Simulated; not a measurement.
# TeCdPt4Ge4, LDA: a self-consistent calculation at fixed positions

Program: an electronic-structure code (development build), plane waves with its own PAW datasets. The cell is a stack of two films. It was generated, and needn't be a real material.

## Input

Lengths are in Å, energies in eV and positions fractional. Keys for the starting density, mixing and convergence are left out.

```yaml
crystal:
  lattice:
    - [4.090498, -0.040738, -0.05537]
    - [-0.061896, 6.008327, -0.053316]
    - [-0.116593, -0.073891, 8.392145]
  atoms:
    - { symbol: Te, position: [0.846503, 0.721945, 0.119928] }
    - { symbol: Cd, position: [0.307707, 0.413247, 0.148762] }
    - { symbol: Pt, position: [0.262125, 0.397118, 0.481633] }
    - { symbol: Pt, position: [0.789241, 0.927425, 0.79039] }
    - { symbol: Pt, position: [0.343866, 0.538037, 0.789456] }
    - { symbol: Pt, position: [0.745077, 0.077909, 0.496293] }
    - { symbol: Ge, position: [0.254861, 0.852457, 0.563448] }
    - { symbol: Ge, position: [0.77918, 0.322557, 0.675443] }
    - { symbol: Ge, position: [0.322671, 0.169524, 0.91576] }
    - { symbol: Ge, position: [0.796905, 0.68029, 0.399492] }
kpoints:
  mp_grid: { grid: [5, 3, 2], shift: [0.5, 0.0, 0.5] }
magnetization:
  spin_polarized: false
scf:
  occupations: { method: fermi_dirac }
hamiltonian:
  pseudopotentials: { kind: paw }
  xc: lda
basis:
  ecutwfc: 420
```

## Result

- Free energy: -80786.4099 eV per cell, -8078.6410 eV per atom (its zero depends on the PAW datasets)
- Energy extrapolated to zero smearing: -80786.3361 eV per cell
- Valence electrons: 164
- k-points at the start of the run: 15
- Spin: not polarised

Electrons near each atom are the smooth valence density's integral over a sphere (radii in Å: Te 1.40, Cd 1.40, Pt 1.40, Ge 1.40). The spheres may overlap, only waves up to 11 Å⁻¹ are summed, and the values aren't ionic charges.

| Atom | Electrons |
|---|---|
| Te 1 | 14.23 |
| Cd 2 | 18.91 |
| Pt 3 | 17.02 |
| Pt 4 | 16.96 |
| Pt 5 | 17.01 |
| Pt 6 | 17.48 |
| Ge 7 | 13.08 |
| Ge 8 | 13.75 |
| Ge 9 | 12.96 |
| Ge 10 | 13.20 |

Long-wave Fourier components of the smooth valence density, as its integral over the cell times exp(-iG·r), in electrons:

| h k l | d, Å | Re | Im |
|---|---|---|---|
| 0 0 1 | 8.389 | -20.5 | 20.7 |
| 0 1 0 | 6.007 | -14.7 | -2.89 |
| 0 1 -1 | 4.926 | -14.9 | -16.5 |
| 0 1 1 | 4.843 | 1.17 | 17.7 |
| 0 0 2 | 4.194 | 9.12 | -6.68 |
| 1 0 0 | 4.089 | -4.66 | -2.88 |
| 1 0 -1 | 3.716 | -2.92 | -6.54 |
| 1 0 1 | 3.636 | -7.84 | -19.1 |
| 0 1 -2 | 3.469 | 15.4 | -18.6 |
| 1 -1 0 | 3.413 | 28.0 | 17.7 |
| 0 1 2 | 3.410 | 12.2 | 3.69 |
| 1 1 0 | 3.348 | -10.9 | 44.4 |
| 1 -1 -1 | 3.175 | 34.1 | 7.85 |
| 1 -1 1 | 3.147 | 12.6 | -25.2 |

This state isn't known to be the ground state.
